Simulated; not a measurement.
# H8Os2B2, a composed functional: a self-consistent calculation at fixed positions

Program: an electronic-structure code (development build), plane waves with its own PAW datasets. The cell is a known structure type with other elements put in, at an estimated volume. It was generated, and needn't be a real material.

## Input

Lengths are in Å, energies in eV and positions fractional. Keys for the starting density, mixing and convergence are left out.

```yaml
crystal:
  lattice:
    - [-6.45536, 0.0, 0.0]
    - [0.0, -2.655952, 2.648395]
    - [0.0, 2.655952, 2.648395]
  atoms:
    - { symbol: H, position: [0.75, 0.19602, 0.7549] }
    - { symbol: H, position: [0.25, 0.7549, 0.19602] }
    - { symbol: Os, position: [0.0, 0.0, 0.0] }
    - { symbol: Os, position: [0.5, 0.0, 0.0] }
    - { symbol: B, position: [0.75, 0.016, 0.48496] }
    - { symbol: B, position: [0.25, 0.48496, 0.016] }
    - { symbol: H, position: [0.90376, 0.82263, 0.47225] }
    - { symbol: H, position: [0.09624, 0.47225, 0.82263] }
    - { symbol: H, position: [0.59624, 0.82263, 0.47225] }
    - { symbol: H, position: [0.40376, 0.47225, 0.82263] }
    - { symbol: H, position: [0.75, 0.2399, 0.25086] }
    - { symbol: H, position: [0.25, 0.25086, 0.2399] }
kpoints:
  mp_grid: { grid: [3, 5, 5], shift: [0.0, 0.0, 0.0] }
magnetization:
  spin_polarized: false
scf:
  occupations: { method: tetrahedron }
  lower_state_search: "off"
hamiltonian:
  pseudopotentials: { kind: paw }
  xc:
    exchange: { pbe: { weight: 1.0, kappa: 0.537, mu: 0.121 } }
    correlation: { pbe: { weight: 1.0, beta: 0.0531 } }
basis:
  ecutwfc: 420
```

## Result

- Free energy: -22894.5069 eV per cell, -1907.8756 eV per atom (its zero depends on the PAW datasets)
- Valence electrons: 46
- k-points at the start of the run: 18
- Spin: not polarised

Electrons near each atom are the smooth valence density's integral over a sphere (radii in Å: H 0.66, Os 1.40, B 1.15). The spheres may overlap, only waves up to 11 Å⁻¹ are summed, and the values aren't ionic charges.

| Atom | Electrons |
|---|---|
| H 1 | 0.78 |
| H 2 | 0.78 |
| Os 3 | 14.69 |
| Os 4 | 14.69 |
| B 5 | 3.66 |
| B 6 | 3.66 |
| H 7 | 0.74 |
| H 8 | 0.74 |
| H 9 | 0.74 |
| H 10 | 0.74 |
| H 11 | 0.76 |
| H 12 | 0.76 |

Long-wave Fourier components of the smooth valence density, as its integral over the cell times exp(-iG·r), in electrons:

| h k l | d, Å | Re | Im |
|---|---|---|---|
| 0 0 1 | 3.751 | 21.3 | -0.73 |
| 0 1 0 | 3.751 | 21.3 | -0.73 |
| 1 0 1 | 3.243 | -0.45 | -4.46 |
| 1 0 -1 | 3.243 | 0.45 | -4.46 |
| 1 1 0 | 3.243 | 0.45 | 4.46 |
| 1 -1 0 | 3.243 | -0.45 | 4.46 |
| 2 0 0 | 3.228 | 14.7 | 0.00 |
| 0 1 -1 | 2.656 | 12.3 | 0.00 |
| 0 1 1 | 2.648 | 12.7 | -1.83 |
| 1 1 -1 | 2.456 | 0.80 | 0.00 |
| 1 -1 1 | 2.456 | -0.80 | 0.00 |
| 2 0 1 | 2.446 | 13.9 | 1.40 |
| 2 0 -1 | 2.446 | 13.9 | -1.40 |
| 2 1 0 | 2.446 | 13.9 | 1.40 |

This state isn't known to be the ground state.
